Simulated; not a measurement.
# I2O4Sr2Bi2, r2SCAN: a self-consistent calculation at fixed positions

Program: an electronic-structure code (development build), plane waves with its own PAW datasets. The cell is a slab in vacuum. It was generated, and needn't be a real material.

## Input

Lengths are in Å, energies in eV and positions fractional. Keys for the starting density, mixing and convergence are left out.

```yaml
crystal:
  lattice:
    - [7.393827, 0.0, 0.0]
    - [0.006769, 5.709215, 0.0]
    - [0.0, 0.0, 21.72901639]
  atoms:
    - { symbol: I, position: [0.559923, 0.744217, 0.391182] }
    - { symbol: I, position: [0.686004, 0.234098, 0.5243515] }
    - { symbol: O, position: [0.194257, 0.976603, 0.52174421] }
    - { symbol: O, position: [0.005056, 0.500995, 0.39653073] }
    - { symbol: O, position: [0.008216, 0.008728, 0.39391704] }
    - { symbol: O, position: [0.192905, 0.493471, 0.51675957] }
    - { symbol: Sr, position: [0.421116, 0.734069, 0.55801639] }
    - { symbol: Sr, position: [0.092391, 0.228684, 0.608818] }
    - { symbol: Bi, position: [0.982791, 0.748109, 0.49032659] }
    - { symbol: Bi, position: [0.240115, 0.266452, 0.4359787] }
kpoints:
  mp_grid: { grid: [3, 3, 1], shift: [0.0, 0.5, 0.0] }
magnetization:
  spin_polarized: false
scf:
  occupations: { method: fermi_dirac }
  lower_state_search: "off"
hamiltonian:
  pseudopotentials: { kind: paw }
  xc: r2scan
efield:
  axis: 3
  dipole_correction: true
  amplitude: 0.019
basis:
  ecutwfc: 500
```

## Result

- Free energy: -49261.1838 eV per cell, -4926.1184 eV per atom (its zero depends on the PAW datasets)
- Energy extrapolated to zero smearing: -49261.0687 eV per cell
- Valence electrons: 108
- k-points at the start of the run: 5
- Spin: not polarised

Electrons near each atom are the smooth valence density's integral over a sphere (radii in Å: I 1.40, O 0.95, Sr 1.40, Bi 1.40). The spheres may overlap, only waves up to 11 Å⁻¹ are summed, and the values aren't ionic charges.

| Atom | Electrons |
|---|---|
| I 1 | 15.01 |
| I 2 | 15.10 |
| O 3 | 5.70 |
| O 4 | 5.36 |
| O 5 | 5.32 |
| O 6 | 5.72 |
| Sr 7 | 8.08 |
| Sr 8 | 7.96 |
| Bi 9 | 12.66 |
| Bi 10 | 12.54 |

Long-wave Fourier components of the smooth valence density, as its integral over the cell times exp(-iG·r), in electrons:

| h k l | d, Å | Re | Im |
|---|---|---|---|
| 0 0 1 | 21.729 | -96.0 | -11.2 |
| 0 0 2 | 10.864 | 65.6 | 16.7 |
| 1 0 0 | 7.394 | 8.69 | -11.6 |
| 0 0 3 | 7.243 | -30.5 | -13.1 |
| 1 0 1 | 7.000 | -6.44 | 12.4 |
| 1 0 -1 | 7.000 | -10.1 | 8.42 |
| 1 0 2 | 6.113 | 5.85 | -8.63 |
| 1 0 -2 | 6.113 | 8.66 | -5.90 |
| 0 1 0 | 5.709 | -0.26 | 0.70 |
| 0 1 1 | 5.522 | 9.36 | 1.79 |
| 0 1 -1 | 5.522 | -8.76 | -1.17 |
| 0 0 4 | 5.432 | 4.01 | 1.74 |
| 1 0 3 | 5.174 | -7.94 | 0.54 |
| 1 0 -3 | 5.174 | -4.32 | 5.66 |

This state isn't known to be the ground state.
